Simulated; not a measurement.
# F6Cs2MnK, PBE: a self-consistent calculation at fixed positions

Program: an electronic-structure code (development build), plane waves with its own PAW datasets. The cell is disordered. It was generated, and needn't be a real material.

## Input

Lengths are in Å, energies in eV and positions fractional. Keys for the starting density, mixing and convergence are left out.

```yaml
crystal:
  lattice:
    - [5.553147, 0.063967, 0.098459]
    - [0.105478, 6.051191, 0.395634]
    - [-0.212485, -1.059704, 5.240436]
  atoms:
    - { symbol: F, position: [0.190111, 0.610612, 0.09687] }
    - { symbol: F, position: [0.941888, 0.519859, 0.639011] }
    - { symbol: F, position: [0.737045, 0.771846, 0.500881] }
    - { symbol: F, position: [0.300032, 0.390489, 0.179121] }
    - { symbol: F, position: [0.974797, 0.688638, 0.929604] }
    - { symbol: F, position: [0.928951, 0.512908, 0.342553] }
    - { symbol: Cs, position: [0.463649, 0.969921, 0.167628] }
    - { symbol: Cs, position: [0.429379, 0.480593, 0.660692] }
    - { symbol: Mn, position: [0.967194, 0.069208, 0.427065] }
    - { symbol: K, position: [0.942258, 0.256732, 0.950885] }
kpoints:
  mp_grid: { grid: [3, 3, 4], shift: [0.0, 0.5, 0.0] }
magnetization:
  spin_polarized: false
scf:
  occupations: { method: fermi_dirac }
  lower_state_search: "off"
hamiltonian:
  pseudopotentials: { kind: paw }
  xc: pbe
basis:
  ecutwfc: 420
```

## Result

- Free energy: -21612.2147 eV per cell, -2161.2215 eV per atom (its zero depends on the PAW datasets)
- Energy extrapolated to zero smearing: -21611.9144 eV per cell
- Valence electrons: 84
- k-points at the start of the run: 19
- Spin: not polarised

Electrons near each atom are the smooth valence density's integral over a sphere (radii in Å: F 0.96, Cs 1.40, Mn 1.40, K 1.40). The spheres may overlap, only waves up to 11 Å⁻¹ are summed, and the values aren't ionic charges.

| Atom | Electrons |
|---|---|
| F 1 | 6.74 |
| F 2 | 6.68 |
| F 3 | 6.66 |
| F 4 | 6.74 |
| F 5 | 6.66 |
| F 6 | 6.67 |
| Cs 7 | 6.75 |
| Cs 8 | 6.75 |
| Mn 9 | 13.93 |
| K 10 | 8.00 |

Long-wave Fourier components of the smooth valence density, as its integral over the cell times exp(-iG·r), in electrons:

| h k l | d, Å | Re | Im |
|---|---|---|---|
| 0 1 0 | 6.008 | -13.1 | 1.43 |
| 1 0 0 | 5.551 | 26.3 | 1.74 |
| 0 0 1 | 5.301 | -5.53 | -11.0 |
| 0 1 -1 | 4.268 | -3.72 | 6.02 |
| 1 1 0 | 4.133 | -7.97 | 5.32 |
| 1 -1 0 | 4.023 | 0.99 | 9.94 |
| 1 0 -1 | 3.874 | 2.51 | -14.4 |
| 1 0 1 | 3.794 | -11.6 | -14.8 |
| 0 1 1 | 3.735 | -9.96 | -6.66 |
| 1 1 -1 | 3.444 | -3.92 | 6.93 |
| 1 -1 1 | 3.326 | -9.88 | -1.45 |
| 1 1 1 | 3.102 | 1.98 | 8.81 |
| 1 -1 -1 | 3.096 | -21.9 | -0.50 |
| 0 2 0 | 3.004 | 10.9 | -10.1 |

This state isn't known to be the ground state.
